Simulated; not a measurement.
# Rh4Re2, HSE06: a self-consistent calculation at fixed positions

Program: an electronic-structure code (development build), plane waves with its own PAW datasets. The cell is a known structure type with other elements put in, at an estimated volume. It was generated, and needn't be a real material.

## Input

Lengths are in Å, energies in eV and positions fractional. Keys for the starting density, mixing and convergence are left out.

```yaml
crystal:
  lattice:
    - [0.0, 3.39990248, 3.39990248]
    - [3.39990248, 0.0, 3.39990248]
    - [3.39990248, 3.39990248, 0.0]
  atoms:
    - { symbol: Rh, position: [0.625, 0.625, 0.625], spin: 1.0 }
    - { symbol: Rh, position: [0.125, 0.625, 0.625], spin: 1.0 }
    - { symbol: Rh, position: [0.625, 0.625, 0.125], spin: 1.0 }
    - { symbol: Rh, position: [0.625, 0.125, 0.625], spin: 1.0 }
    - { symbol: Re, position: [0.0, 0.0, 0.0], spin: 2.0 }
    - { symbol: Re, position: [0.25, 0.25, 0.25], spin: 2.0 }
kpoints:
  mp_grid: { grid: [3, 3, 3], shift: [0, 0, 0] }
magnetization:
  spin_polarized: true
scf:
  occupations: { method: fermi_dirac, width: 0.0568 }
hamiltonian:
  pseudopotentials: { kind: paw }
  xc: hse06
basis:
  ecutwfc: 420
```

## Result

The hybrid ran on the mesh above. Its free energy and density were then corrected to a 5×5×5 mesh, by adding the change that a PBE run showed between the two meshes.

- Free energy: -47353.8453 eV per cell, -7892.3076 eV per atom (its zero depends on the PAW datasets)
- Valence electrons: 98
- k-points at the start of the run: 4
- Spin: collinear, with every site's spin moment under 0.01 μB

Electrons near each atom are the smooth valence density's integral over a sphere (radii in Å: Rh 1.40, Re 1.40). The spheres may overlap, only waves up to 11 Å⁻¹ are summed, and the values aren't ionic charges.

| Atom | Electrons |
|---|---|
| Rh 1 | 17.20 |
| Rh 2 | 17.20 |
| Rh 3 | 17.20 |
| Rh 4 | 17.20 |
| Re 5 | 13.53 |
| Re 6 | 13.53 |

Long-wave Fourier components of the smooth valence density, as its integral over the cell times exp(-iG·r), in electrons:

| h k l | d, Å | Re | Im |
|---|---|---|---|
| 0 0 1 | 3.926 | -7.79 | 7.79 |
| 0 1 0 | 3.926 | -7.79 | 7.79 |
| 1 0 0 | 3.926 | -7.79 | 7.79 |
| 1 1 1 | 3.926 | -7.79 | -7.79 |
| 0 1 -1 | 2.404 | 12.1 | 0.00 |
| 1 0 -1 | 2.404 | 12.1 | 0.00 |
| 1 1 2 | 2.404 | 12.1 | 0.00 |
| 1 2 1 | 2.404 | 12.1 | 0.00 |
| 1 -1 0 | 2.404 | 12.1 | 0.00 |
| 2 1 1 | 2.404 | 12.1 | 0.00 |
| 0 1 2 | 2.050 | 14.4 | 14.4 |
| 0 2 1 | 2.050 | 14.4 | 14.4 |
| 1 0 2 | 2.050 | 14.4 | 14.4 |
| 1 1 -1 | 2.050 | 14.4 | -14.4 |

This state isn't known to be the ground state.
